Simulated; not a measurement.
# O2Ru4Mn4Bi4, PBE +U: a self-consistent calculation at fixed positions

Program: an electronic-structure code (development build), plane waves with its own PAW datasets. The cell is a known structure type with other elements put in, then strained and with its atoms displaced. It was generated, and needn't be a real material.

## Input

Lengths are in Å, energies in eV and positions fractional. Keys for the starting density, mixing and convergence are left out.

```yaml
crystal:
  lattice:
    - [2.223806, 3.802013, -0.027375]
    - [-2.145914, 3.757041, -0.019028]
    - [-0.034927, -0.112101, 18.333992]
  atoms:
    - { symbol: O, position: [0.29044, 0.369125, 0.748304] }
    - { symbol: O, position: [0.662596, 0.684, 0.253134] }
    - { symbol: Ru, position: [0.023744, 0.973163, 0.004101], spin: 2.0 }
    - { symbol: Ru, position: [0.012885, 0.972661, 0.502434], spin: 2.0 }
    - { symbol: Mn, position: [0.344485, 0.348607, 0.653217], spin: 4.5 }
    - { symbol: Mn, position: [0.666377, 0.64809, 0.143086], spin: 4.5 }
    - { symbol: Mn, position: [0.35248, 0.327369, 0.850289], spin: 4.5 }
    - { symbol: Mn, position: [0.679468, 0.68645, 0.348768], spin: 4.5 }
    - { symbol: Bi, position: [0.331916, 0.356247, 0.387399] }
    - { symbol: Bi, position: [0.65527, 0.671463, 0.889286] }
    - { symbol: Bi, position: [0.349746, 0.299463, 0.113375] }
    - { symbol: Bi, position: [0.654752, 0.689069, 0.612175] }
    - { symbol: Ru, position: [0.002167, 0.998336, 0.246834], spin: 2.0 }
    - { symbol: Ru, position: [0.999885, 0.990394, 0.749185], spin: 2.0 }
kpoints:
  mp_grid: { grid: [5, 5, 1], shift: [0.5, 0.0, 0.0] }
magnetization:
  spin_polarized: true
scf:
  occupations: { method: fermi_dirac }
  lower_state_search: full
hamiltonian:
  pseudopotentials: { kind: paw }
  xc: pbe
  hubbard:
    projectors: all-electron-ortho-atomic
    sites:
      - { species: Mn, l: d, u_eff: 4.3 }
      - { species: Ru, l: d, u_eff: 2.69 }
basis:
  ecutwfc: 420
```

## Result

- Free energy: -89802.5960 eV per cell, -6414.4711 eV per atom (its zero depends on the PAW datasets)
- Energy extrapolated to zero smearing: -89802.5418 eV per cell
- Valence electrons: 196
- k-points at the start of the run: 13
- Spin: collinear
- Total spin moment of the cell: about 15.9 μB

Electrons near each atom are the smooth valence density's integral over a sphere (radii in Å: O 0.95, Ru 1.40, Mn 1.40, Bi 1.40). The spheres may overlap, only waves up to 11 Å⁻¹ are summed, and the values aren't ionic charges. The spin moments are the program's own, from other spheres that don't overlap.

| Atom | Electrons | Spin moment, μB |
|---|---|---|
| O 1 | 5.76 | 0.02 |
| O 2 | 5.71 | 0.01 |
| Ru 3 | 14.52 | 2.46 |
| Ru 4 | 14.54 | 2.37 |
| Mn 5 | 14.81 | 3.35 |
| Mn 6 | 14.35 | 3.78 |
| Mn 7 | 14.50 | 3.59 |
| Mn 8 | 14.82 | 3.32 |
| Bi 9 | 13.03 | -0.15 |
| Bi 10 | 13.05 | -0.12 |
| Bi 11 | 13.10 | -0.10 |
| Bi 12 | 13.03 | -0.14 |
| Ru 13 | 14.55 | -2.28 |
| Ru 14 | 14.58 | -2.14 |

Long-wave Fourier components of the smooth valence density, as its integral over the cell times exp(-iG·r), in electrons:

| h k l | d, Å | Re | Im |
|---|---|---|---|
| 0 0 1 | 18.333 | 0.96 | 0.10 |
| 0 0 2 | 9.166 | -19.8 | -2.14 |
| 0 0 3 | 6.111 | 1.01 | -2.11 |
| 0 0 4 | 4.583 | -21.8 | -1.72 |
| 1 0 0 | 3.817 | -4.10 | -1.99 |
| 1 1 0 | 3.779 | -0.61 | 4.23 |
| 0 1 0 | 3.749 | -0.89 | 6.57 |
| 1 0 -1 | 3.743 | -21.2 | 1.21 |
| 1 0 1 | 3.729 | 17.8 | -1.42 |
| 1 1 -1 | 3.710 | 20.4 | -6.06 |
| 1 1 1 | 3.692 | -19.5 | -1.43 |
| 0 1 -1 | 3.675 | -16.5 | -0.90 |
| 0 1 1 | 3.671 | 17.9 | -4.41 |
| 0 0 5 | 3.667 | -4.21 | 0.08 |

This state isn't known to be the ground state.
